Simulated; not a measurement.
# Rb3F6Zn, r2SCANh: a self-consistent calculation at fixed positions

Program: an electronic-structure code (development build), plane waves with its own PAW datasets. The cell is a known structure type with other elements put in, at an estimated volume. It was generated, and needn't be a real material.

## Input

Lengths are in Å, energies in eV and positions fractional. Keys for the starting density, mixing and convergence are left out.

```yaml
crystal:
  lattice:
    - [0.0, 6.407342, 0.0]
    - [6.407342, 0.0, 0.0]
    - [3.203671, 3.203671, -4.626434]
  atoms:
    - { symbol: Rb, position: [0.5, 0.5, 0.0] }
    - { symbol: F, position: [0.21, 0.21, 0.58] }
    - { symbol: F, position: [0.79, 0.79, 0.42] }
    - { symbol: Rb, position: [0.75, 0.25, 0.5] }
    - { symbol: Rb, position: [0.25, 0.75, 0.5] }
    - { symbol: F, position: [0.0, 0.29, 0.0] }
    - { symbol: F, position: [0.29, 0.0, 0.0] }
    - { symbol: F, position: [0.0, 0.71, 0.0] }
    - { symbol: F, position: [0.71, 0.0, 0.0] }
    - { symbol: Zn, position: [0.0, 0.0, 0.0] }
kpoints:
  mp_grid: { grid: [2, 2, 2], shift: [0, 0, 0] }
magnetization:
  spin_polarized: false
scf:
  occupations: { method: gaussian, width: 0.1007 }
hamiltonian:
  pseudopotentials: { kind: paw }
  xc: r2scanh
basis:
  ecutwfc: 500
```

## Result

The hybrid ran on the mesh above. Its free energy and density were then corrected to a 4×4×4 mesh, by adding the change that an r2SCAN run showed between the two meshes.

- Free energy: -18023.4694 eV per cell, -1802.3469 eV per atom (its zero depends on the PAW datasets)
- Valence electrons: 81
- k-points at the start of the run: 4
- Spin: not polarised

Electrons near each atom are the smooth valence density's integral over a sphere (radii in Å: Rb 1.40, F 0.96, Zn 1.40). The spheres may overlap, only waves up to 11 Å⁻¹ are summed, and the values aren't ionic charges.

| Atom | Electrons |
|---|---|
| Rb 1 | 7.42 |
| F 2 | 6.74 |
| F 3 | 6.74 |
| Rb 4 | 7.49 |
| Rb 5 | 7.49 |
| F 6 | 6.72 |
| F 7 | 6.72 |
| F 8 | 6.72 |
| F 9 | 6.72 |
| Zn 10 | 12.70 |

Long-wave Fourier components of the smooth valence density, as its integral over the cell times exp(-iG·r), in electrons:

| h k l | d, Å | Re | Im |
|---|---|---|---|
| 0 1 0 | 5.268 | 16.8 | 0.00 |
| 0 1 1 | 5.268 | 16.8 | 0.00 |
| 1 0 0 | 5.268 | 16.8 | 0.00 |
| 1 0 1 | 5.268 | 16.8 | 0.00 |
| 0 0 1 | 4.626 | 18.0 | 0.00 |
| 1 1 1 | 4.531 | 10.1 | 0.00 |
| 1 -1 0 | 4.531 | 10.1 | 0.00 |
| 1 1 0 | 3.237 | 6.40 | 0.00 |
| 1 1 2 | 3.237 | 6.40 | 0.00 |
| 1 -1 1 | 3.237 | 6.40 | 0.00 |
| 1 -1 -1 | 3.237 | 6.40 | 0.00 |
| 0 2 1 | 3.204 | 35.1 | 0.00 |
| 2 0 1 | 3.204 | 35.1 | 0.00 |
| 0 1 2 | 2.779 | 4.81 | 0.00 |

This state isn't known to be the ground state.
